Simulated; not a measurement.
# OsF2, a composed functional: a self-consistent calculation at fixed positions

Program: an electronic-structure code (development build), plane waves with its own PAW datasets. The system is an isolated atom, molecule or cluster in a periodic box.

## Input

Lengths are in Å, energies in eV and positions fractional. Keys for the starting density, mixing and convergence are left out.

```yaml
crystal:
  lattice:
    - [10.753346, 0.0, 0.0]
    - [0.0, 10.753346, 0.0]
    - [0.0, 0.0, 10.753346]
  atoms:
    - { symbol: Os, position: [0.5, 0.5, 0.5] }
    - { symbol: F, position: [0.656963623, 0.5, 0.608890456] }
    - { symbol: F, position: [0.343036377, 0.5, 0.608890456] }
kpoints:
  mp_grid: { grid: [1, 1, 1], shift: [0.0, 0.0, 0.0] }
magnetization:
  spin_polarized: false
scf:
  occupations: { method: fermi_dirac }
  lower_state_search: "off"
hamiltonian:
  pseudopotentials: { kind: paw }
  xc:
    exchange: { pbe: { weight: 1.0, kappa: 0.577, mu: 0.1796 } }
    correlation: pbe
basis:
  ecutwfc: 420
```

## Result

- Free energy: -12915.1737 eV per cell, -4305.0579 eV per atom (its zero depends on the PAW datasets)
- Energy extrapolated to zero smearing: -12914.9589 eV per cell
- Valence electrons: 30
- k-points at the start of the run: 1
- Spin: not polarised

Electrons near each atom are the smooth valence density's integral over a sphere (radii in Å: Os 1.40, F 0.96). The spheres may overlap, only waves up to 11 Å⁻¹ are summed, and the values aren't ionic charges.

| Atom | Electrons |
|---|---|
| Os 1 | 14.22 |
| F 2 | 6.56 |
| F 3 | 6.56 |

Long-wave Fourier components of the smooth valence density, as its integral over the cell times exp(-iG·r), in electrons:

| h k l | d, Å | Re | Im |
|---|---|---|---|
| 0 0 1 | 10.753 | -25.7 | 8.96 |
| 0 1 0 | 10.753 | -28.9 | 0.00 |
| 1 0 0 | 10.753 | -22.6 | 0.00 |
| 0 1 1 | 7.604 | 24.7 | -8.76 |
| 0 1 -1 | 7.604 | 24.7 | 8.76 |
| 1 0 1 | 7.604 | 20.0 | -4.82 |
| 1 0 -1 | 7.604 | 20.0 | 4.82 |
| 1 1 0 | 7.604 | 21.7 | 0.00 |
| 1 -1 0 | 7.604 | 21.7 | 0.00 |
| 1 1 1 | 6.208 | -19.2 | 4.72 |
| 1 1 -1 | 6.208 | -19.2 | -4.72 |
| 1 -1 1 | 6.208 | -19.2 | 4.72 |
| 1 -1 -1 | 6.208 | -19.2 | -4.72 |
| 0 0 2 | 5.377 | 15.5 | -13.0 |

This state isn't known to be the ground state.
